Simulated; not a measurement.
# Sc4Au4Si4, r2SCAN: a self-consistent calculation at fixed positions

Program: an electronic-structure code (development build), plane waves with its own PAW datasets. The cell is strained, with displaced atoms. It was generated, and needn't be a real material.

## Input

Lengths are in Å, energies in eV and positions fractional. Keys for the starting density, mixing and convergence are left out.

```yaml
crystal:
  lattice:
    - [6.227133, 3.575576, 0.01233]
    - [-2.069098, 3.564122, -0.009264]
    - [0.017439, -0.007209, 6.653772]
  atoms:
    - { symbol: Sc, position: [0.0024, 0.977291, 0.460179] }
    - { symbol: Sc, position: [0.500222, 0.529267, 0.503203] }
    - { symbol: Au, position: [0.313937, 0.016221, 0.190573] }
    - { symbol: Au, position: [0.804756, 0.49921, 0.232827] }
    - { symbol: Au, position: [0.316447, 0.050226, 0.799627] }
    - { symbol: Au, position: [0.820448, 0.51519, 0.75495] }
    - { symbol: Sc, position: [0.015174, 0.962465, 0.943967] }
    - { symbol: Sc, position: [0.499928, 0.492963, 0.994465] }
    - { symbol: Si, position: [0.169861, 0.516114, 0.282095] }
    - { symbol: Si, position: [0.67959, 0.022313, 0.309315] }
    - { symbol: Si, position: [0.136573, 0.492118, 0.684345] }
    - { symbol: Si, position: [0.694251, 0.989528, 0.713657] }
kpoints:
  mp_grid: { grid: [3, 5, 3], shift: [0.0, 0.0, 0.0] }
magnetization:
  spin_polarized: false
scf:
  occupations: { method: methfessel_paxton, width: 0.2317 }
  lower_state_search: "off"
hamiltonian:
  pseudopotentials: { kind: paw }
  xc: r2scan
basis:
  ecutwfc: 500
```

## Result

- Free energy: -63778.6050 eV per cell, -5314.8837 eV per atom (its zero depends on the PAW datasets)
- Energy extrapolated to zero smearing: -63778.6073 eV per cell
- Valence electrons: 136
- k-points at the start of the run: 23
- Spin: not polarised

Electrons near each atom are the smooth valence density's integral over a sphere (radii in Å: Sc 1.40, Au 1.40, Si 1.40). The spheres may overlap, only waves up to 11 Å⁻¹ are summed, and the values aren't ionic charges.

| Atom | Electrons |
|---|---|
| Sc 1 | 9.86 |
| Sc 2 | 9.64 |
| Au 3 | 18.34 |
| Au 4 | 18.33 |
| Au 5 | 18.33 |
| Au 6 | 18.53 |
| Sc 7 | 9.87 |
| Sc 8 | 9.70 |
| Si 9 | 3.77 |
| Si 10 | 3.94 |
| Si 11 | 3.84 |
| Si 12 | 4.01 |

Long-wave Fourier components of the smooth valence density, as the integral over the cell of the density times exp(-iG·r), in electrons:

| h k l | d, Å | Re | Im |
|---|---|---|---|
| 1 0 0 | 7.181 | 0.61 | -0.23 |
| 0 0 1 | 6.654 | 9.80 | 1.81 |
| 1 0 1 | 4.889 | -3.65 | -6.52 |
| 1 0 -1 | 4.872 | -4.44 | -10.4 |
| 0 1 0 | 4.121 | -0.79 | -0.62 |
| 2 0 0 | 3.590 | -11.8 | 31.5 |
| 1 -1 0 | 3.582 | 10.6 | -48.4 |
| 1 1 0 | 3.567 | -1.02 | -39.1 |
| 0 1 -1 | 3.511 | 5.45 | -2.91 |
| 0 1 1 | 3.497 | 7.23 | -2.60 |
| 0 0 2 | 3.327 | -24.4 | 4.79 |
| 2 0 1 | 3.164 | -8.32 | 10.6 |
| 1 -1 1 | 3.161 | -0.65 | -10.0 |
| 2 0 -1 | 3.155 | -4.72 | 4.46 |

This state isn't known to be the ground state.
